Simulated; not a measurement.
# I2CH2Fe2Te2, PBE: a self-consistent calculation at fixed positions

Program: an electronic-structure code (development build), plane waves with its own PAW datasets. The cell is a stack of two films. It was generated, and needn't be a real material.

## Input

Lengths are in Å, energies in eV and positions fractional. Keys for the starting density, mixing and convergence are left out.

```yaml
crystal:
  lattice:
    - [6.147731, -0.011404, -0.082626]
    - [0.387671, 4.07686, 0.084357]
    - [-0.100535, 0.170138, 7.748539]
  atoms:
    - { symbol: I, position: [0.479063, 0.877697, 0.314786] }
    - { symbol: I, position: [0.973369, 0.008241, 0.472376] }
    - { symbol: C, position: [0.170813, 0.801075, 0.248007] }
    - { symbol: H, position: [0.170907, 0.576104, 0.223432] }
    - { symbol: H, position: [0.118226, 0.921028, 0.130207] }
    - { symbol: Fe, position: [0.291746, 0.240802, 0.792004] }
    - { symbol: Fe, position: [0.768574, 0.227117, 0.785086] }
    - { symbol: Te, position: [0.539519, 0.731655, 0.912053] }
    - { symbol: Te, position: [0.074413, 0.723355, 0.677041] }
kpoints:
  mp_grid: { grid: [3, 5, 3], shift: [0.5, 0.5, 0.0] }
magnetization:
  spin_polarized: false
scf:
  occupations: { method: fermi_dirac }
  lower_state_search: "off"
hamiltonian:
  pseudopotentials: { kind: paw }
  xc: pbe
basis:
  ecutwfc: 420
```

## Result

- Free energy: -38213.4781 eV per cell, -4245.9420 eV per atom (its zero depends on the PAW datasets)
- Energy extrapolated to zero smearing: -38213.2864 eV per cell
- Valence electrons: 104
- k-points at the start of the run: 23
- Spin: not polarised

Electrons near each atom are the smooth valence density's integral over a sphere (radii in Å: I 1.40, C 1.06, H 0.66, Fe 1.40, Te 1.40). The spheres may overlap, only waves up to 11 Å⁻¹ are summed, and the values aren't ionic charges.

| Atom | Electrons |
|---|---|
| I 1 | 15.26 |
| I 2 | 15.93 |
| C 3 | 4.49 |
| H 4 | 1.08 |
| H 5 | 0.92 |
| Fe 6 | 15.56 |
| Fe 7 | 15.32 |
| Te 8 | 14.12 |
| Te 9 | 15.07 |

Long-wave Fourier components of the smooth valence density, as its integral over the cell times exp(-iG·r), in electrons:

| h k l | d, Å | Re | Im |
|---|---|---|---|
| 0 0 1 | 7.741 | -7.27 | 27.8 |
| 1 0 0 | 6.119 | -0.76 | -6.34 |
| 1 0 -1 | 4.873 | -21.0 | -6.81 |
| 1 0 1 | 4.731 | -25.2 | 12.0 |
| 0 1 0 | 4.075 | 21.7 | 8.43 |
| 0 0 2 | 3.870 | -25.3 | 24.9 |
| 0 1 1 | 3.673 | 5.59 | -14.1 |
| 1 1 0 | 3.548 | 9.58 | -4.13 |
| 0 1 -1 | 3.542 | -33.3 | 6.25 |
| 1 0 -2 | 3.317 | 12.8 | 30.6 |
| 1 -1 0 | 3.254 | -2.75 | 7.13 |
| 1 1 1 | 3.251 | -22.7 | -6.22 |
| 1 0 2 | 3.227 | 2.04 | -12.8 |
| 1 1 -1 | 3.201 | 2.20 | -13.2 |

This state isn't known to be the ground state.
